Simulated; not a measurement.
# CaPb3, PBE: a self-consistent calculation at fixed positions

Program: an electronic-structure code (development build), plane waves with its own PAW datasets. The cell matches entry 5910096 of the Crystallography Open Database, at 1.024 times its volume per atom.

## Input

Lengths are in Å, energies in eV and positions fractional. Keys for the starting density, mixing and convergence are left out.

```yaml
crystal:
  lattice:
    - [4.930423, 0.0, 0.0]
    - [0.0, 4.930423, 0.0]
    - [0.0, 0.0, 4.930423]
  atoms:
    - { symbol: Ca, position: [0.0, 0.0, 0.0] }
    - { symbol: Pb, position: [0.0, 0.5, 0.5] }
    - { symbol: Pb, position: [0.5, 0.0, 0.5] }
    - { symbol: Pb, position: [0.5, 0.5, 0.0] }
kpoints:
  mp_grid: { grid: [4, 4, 4], shift: [0.0, 0.0, 0.0] }
magnetization:
  spin_polarized: false
scf:
  occupations: { method: cold, width: 0.0328 }
  lower_state_search: "off"
hamiltonian:
  pseudopotentials: { kind: paw }
  xc: pbe
basis:
  ecutwfc: 420
```

## Result

- Free energy: -37537.2965 eV per cell, -9384.3241 eV per atom (its zero depends on the PAW datasets)
- Energy extrapolated to zero smearing: -37537.2964 eV per cell
- Valence electrons: 52
- k-points at the start of the run: 10
- Spin: not polarised

Electrons near each atom are the smooth valence density's integral over a sphere (radii in Å: Ca 1.40, Pb 1.40). The spheres may overlap, only waves up to 11 Å⁻¹ are summed, and the values aren't ionic charges.

| Atom | Electrons |
|---|---|
| Ca 1 | 8.40 |
| Pb 2 | 12.02 |
| Pb 3 | 12.02 |
| Pb 4 | 12.02 |

Long-wave Fourier components of the smooth valence density, as its integral over the cell times exp(-iG·r), in electrons:

| h k l | d, Å | Re | Im |
|---|---|---|---|
| 0 0 1 | 4.930 | -3.17 | 0.00 |
| 0 1 0 | 4.930 | -3.17 | 0.00 |
| 1 0 0 | 4.930 | -3.17 | 0.00 |
| 0 1 1 | 3.486 | -2.41 | 0.00 |
| 0 1 -1 | 3.486 | -2.41 | 0.00 |
| 1 0 1 | 3.486 | -2.41 | 0.00 |
| 1 0 -1 | 3.486 | -2.41 | 0.00 |
| 1 1 0 | 3.486 | -2.41 | 0.00 |
| 1 -1 0 | 3.486 | -2.41 | 0.00 |
| 1 1 1 | 2.847 | 26.4 | 0.00 |
| 1 1 -1 | 2.847 | 26.4 | 0.00 |
| 1 -1 1 | 2.847 | 26.4 | 0.00 |
| 1 -1 -1 | 2.847 | 26.4 | 0.00 |
| 0 0 2 | 2.465 | 22.3 | 0.00 |

This state isn't known to be the ground state.
